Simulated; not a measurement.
# Sb5O10, a composed functional: a self-consistent calculation at fixed positions

Program: an electronic-structure code (development build), plane waves with its own PAW datasets. The cell is a slab in vacuum. It was generated, and needn't be a real material.

## Input

Lengths are in Å, energies in eV and positions fractional. Keys for the starting density, mixing and convergence are left out.

```yaml
crystal:
  lattice:
    - [9.291114, 0.0, 0.0]
    - [-0.928062, -3.989972, 0.0]
    - [0.0, 0.0, 23.44715792]
  atoms:
    - { symbol: Sb, position: [0.672559, 0.270711, 0.40551066] }
    - { symbol: Sb, position: [0.301008, 0.577535, 0.4621709] }
    - { symbol: Sb, position: [0.93951, 0.894409, 0.522286] }
    - { symbol: Sb, position: [0.567032, 0.190198, 0.57553246] }
    - { symbol: Sb, position: [0.19033, 0.495711, 0.63748272] }
    - { symbol: O, position: [0.199185, 0.53816, 0.36251728] }
    - { symbol: O, position: [0.836753, 0.83416, 0.42089615] }
    - { symbol: O, position: [0.461323, 0.161331, 0.4804462] }
    - { symbol: O, position: [0.081393, 0.464653, 0.53579106] }
    - { symbol: O, position: [0.720918, 0.789811, 0.59233477] }
    - { symbol: O, position: [0.515053, 0.688112, 0.39229566] }
    - { symbol: O, position: [0.153022, 0.016446, 0.44686337] }
    - { symbol: O, position: [0.778861, 0.29053, 0.50643186] }
    - { symbol: O, position: [0.406556, 0.619179, 0.56492223] }
    - { symbol: O, position: [0.040408, 0.938177, 0.62375549] }
kpoints:
  mp_grid: { grid: [2, 5, 1], shift: [0.5, 0.5, 0.0] }
magnetization:
  spin_polarized: false
scf:
  occupations: { method: fermi_dirac }
  lower_state_search: "off"
hamiltonian:
  pseudopotentials: { kind: paw }
  xc: { exchange: { slater: 0.85, pbe: 0.15 }, correlation: pbe }
efield:
  axis: 3
  dipole_correction: true
basis:
  ecutwfc: 420
```

## Result

- Free energy: -37019.0614 eV per cell, -2467.9374 eV per atom (its zero depends on the PAW datasets)
- Energy extrapolated to zero smearing: -37018.7869 eV per cell
- Valence electrons: 135
- k-points at the start of the run: 5
- Spin: not polarised

Electrons near each atom are the smooth valence density's integral over a sphere (radii in Å: Sb 1.40, O 0.95). The spheres may overlap, only waves up to 11 Å⁻¹ are summed, and the values aren't ionic charges.

| Atom | Electrons |
|---|---|
| Sb 1 | 12.52 |
| Sb 2 | 12.51 |
| Sb 3 | 12.53 |
| Sb 4 | 12.60 |
| Sb 5 | 12.60 |
| O 6 | 5.11 |
| O 7 | 5.29 |
| O 8 | 5.37 |
| O 9 | 5.37 |
| O 10 | 5.33 |
| O 11 | 5.30 |
| O 12 | 5.27 |
| O 13 | 5.36 |
| O 14 | 5.36 |
| O 15 | 5.33 |

Long-wave Fourier components of the smooth valence density, as its integral over the cell times exp(-iG·r), in electrons:

| h k l | d, Å | Re | Im |
|---|---|---|---|
| 0 0 1 | 23.447 | -116 | 5.82 |
| 0 0 2 | 11.724 | 69.5 | -6.94 |
| 1 0 0 | 9.050 | -2.82 | -5.17 |
| 1 0 1 | 8.443 | 9.32 | 9.23 |
| 1 0 -1 | 8.443 | -3.00 | -5.71 |
| 0 0 3 | 7.816 | -18.8 | 2.78 |
| 1 0 2 | 7.164 | -9.48 | -5.18 |
| 1 0 -2 | 7.164 | 3.78 | 14.7 |
| 1 0 3 | 5.915 | -0.69 | -0.70 |
| 1 0 -3 | 5.915 | -0.59 | -13.1 |
| 0 0 4 | 5.862 | -14.3 | 2.79 |
| 1 0 4 | 4.920 | 18.5 | 0.95 |
| 1 0 -4 | 4.920 | -2.27 | -0.03 |
| 0 0 5 | 4.689 | 22.6 | -5.04 |

This state isn't known to be the ground state.
